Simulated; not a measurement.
# AsClCa2, r2SCAN: a self-consistent calculation at fixed positions

Program: an electronic-structure code (development build), plane waves with its own PAW datasets. The cell is a known structure type with other elements put in, then strained and with its atoms displaced. It was generated, and needn't be a real material.

## Input

Lengths are in Å, energies in eV and positions fractional. Keys for the starting density, mixing and convergence are left out.

```yaml
crystal:
  lattice:
    - [2.058218, 3.63297, 0.006955]
    - [-2.025811, 3.61426, -0.007676]
    - [-2.011888, 1.19781, 6.931294]
  atoms:
    - { symbol: As, position: [0.475544, 0.017822, 0.491633] }
    - { symbol: Cl, position: [0.026218, 0.998436, 0.011006] }
    - { symbol: Ca, position: [0.195411, 0.564481, 0.705835] }
    - { symbol: Ca, position: [0.735219, 0.488719, 0.303755] }
kpoints:
  mp_grid: { grid: [5, 5, 3], shift: [0.0, 0.0, 0.0] }
magnetization:
  spin_polarized: false
scf:
  occupations: { method: fermi_dirac, width: 0.0214 }
  lower_state_search: "off"
hamiltonian:
  pseudopotentials: { kind: paw }
  xc: r2scan
basis:
  ecutwfc: 500
```

## Result

- Free energy: -9598.8345 eV per cell, -2399.7086 eV per atom (its zero depends on the PAW datasets)
- Energy extrapolated to zero smearing: -9598.8345 eV per cell
- Valence electrons: 42
- k-points at the start of the run: 38
- Spin: not polarised

Electrons near each atom are the smooth valence density's integral over a sphere (radii in Å: As 1.40, Cl 1.28, Ca 1.40). The spheres may overlap, only waves up to 11 Å⁻¹ are summed, and the values aren't ionic charges.

| Atom | Electrons |
|---|---|
| As 1 | 14.44 |
| Cl 2 | 6.22 |
| Ca 3 | 8.46 |
| Ca 4 | 8.55 |

Long-wave Fourier components of the smooth valence density, as its integral over the cell times exp(-iG·r), in electrons:

| h k l | d, Å | Re | Im |
|---|---|---|---|
| 0 0 1 | 6.939 | -13.1 | -1.03 |
| 1 1 0 | 3.570 | -5.61 | -1.10 |
| 1 0 0 | 3.524 | -5.37 | -2.09 |
| 0 1 1 | 3.490 | -6.09 | 0.25 |
| 0 0 2 | 3.469 | 5.14 | 1.20 |
| 1 1 1 | 3.422 | 2.99 | -0.15 |
| 1 0 -1 | 3.372 | 3.36 | -2.27 |
| 0 1 0 | 3.361 | 3.29 | 0.80 |
| 1 1 -1 | 2.974 | 23.7 | 0.42 |
| 1 0 1 | 2.953 | 23.1 | 3.12 |
| 0 1 2 | 2.921 | 23.3 | -2.79 |
| 1 1 2 | 2.733 | -1.41 | -2.31 |
| 0 1 -1 | 2.707 | -0.95 | 1.03 |
| 1 0 -2 | 2.703 | -1.69 | 0.77 |

This state isn't known to be the ground state.
